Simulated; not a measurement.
# IrMn3N, PBE: a self-consistent calculation at fixed positions

Program: an electronic-structure code (development build), plane waves with its own PAW datasets. The cell is a slab in vacuum. It was generated, and needn't be a real material.

## Input

Lengths are in Å, energies in eV and positions fractional. Keys for the starting density, mixing and convergence are left out.

```yaml
crystal:
  lattice:
    - [3.965999, 0.0, 0.0]
    - [-0.01645, 3.997, 0.0]
    - [0.0, 0.0, 19.05263401]
  atoms:
    - { symbol: Ir, position: [0.998855, 0.997274, 0.44613254] }
    - { symbol: Mn, position: [0.505304, 0.010414, 0.55386746] }
    - { symbol: Mn, position: [0.505953, 0.504332, 0.44726355] }
    - { symbol: Mn, position: [0.006088, 0.511857, 0.55166946] }
    - { symbol: "N", position: [0.507023, 0.513233, 0.55345164] }
kpoints:
  mp_grid: { grid: [5, 5, 1], shift: [0.0, 0.5, 0.0] }
magnetization:
  spin_polarized: false
scf:
  occupations: { method: fermi_dirac }
  lower_state_search: "off"
hamiltonian:
  pseudopotentials: { kind: paw }
  xc: pbe
efield:
  axis: 3
  dipole_correction: true
  amplitude: -0.163
basis:
  ecutwfc: 420
```

## Result

- Free energy: -24009.8940 eV per cell, -4801.9788 eV per atom (its zero depends on the PAW datasets)
- Energy extrapolated to zero smearing: -24009.6651 eV per cell
- Valence electrons: 67
- k-points at the start of the run: 13
- Spin: not polarised

Electrons near each atom are the smooth valence density's integral over a sphere (radii in Å: Ir 1.40, Mn 1.40, N 1.02). The spheres may overlap, only waves up to 11 Å⁻¹ are summed, and the values aren't ionic charges.

| Atom | Electrons |
|---|---|
| Ir 1 | 15.58 |
| Mn 2 | 14.53 |
| Mn 3 | 14.27 |
| Mn 4 | 14.59 |
| N 5 | 4.92 |

Long-wave Fourier components of the smooth valence density, as its integral over the cell times exp(-iG·r), in electrons:

| h k l | d, Å | Re | Im |
|---|---|---|---|
| 0 0 1 | 19.053 | -62.5 | 0.91 |
| 0 0 2 | 9.526 | 50.2 | -1.80 |
| 0 0 3 | 6.351 | -32.7 | 2.61 |
| 0 0 4 | 4.763 | 13.3 | -3.25 |
| 0 1 0 | 3.997 | -3.42 | 0.98 |
| 1 0 0 | 3.966 | -3.44 | 0.65 |
| 0 1 1 | 3.912 | 3.39 | -2.29 |
| 0 1 -1 | 3.912 | 3.30 | 0.45 |
| 1 0 1 | 3.883 | 3.38 | -2.27 |
| 1 0 -1 | 3.883 | 3.12 | 1.05 |
| 0 0 5 | 3.811 | 4.65 | 3.58 |
| 0 1 2 | 3.686 | -3.14 | 3.16 |
| 0 1 -2 | 3.686 | -2.98 | -1.66 |
| 1 0 2 | 3.661 | -2.93 | 3.37 |

This state isn't known to be the ground state.
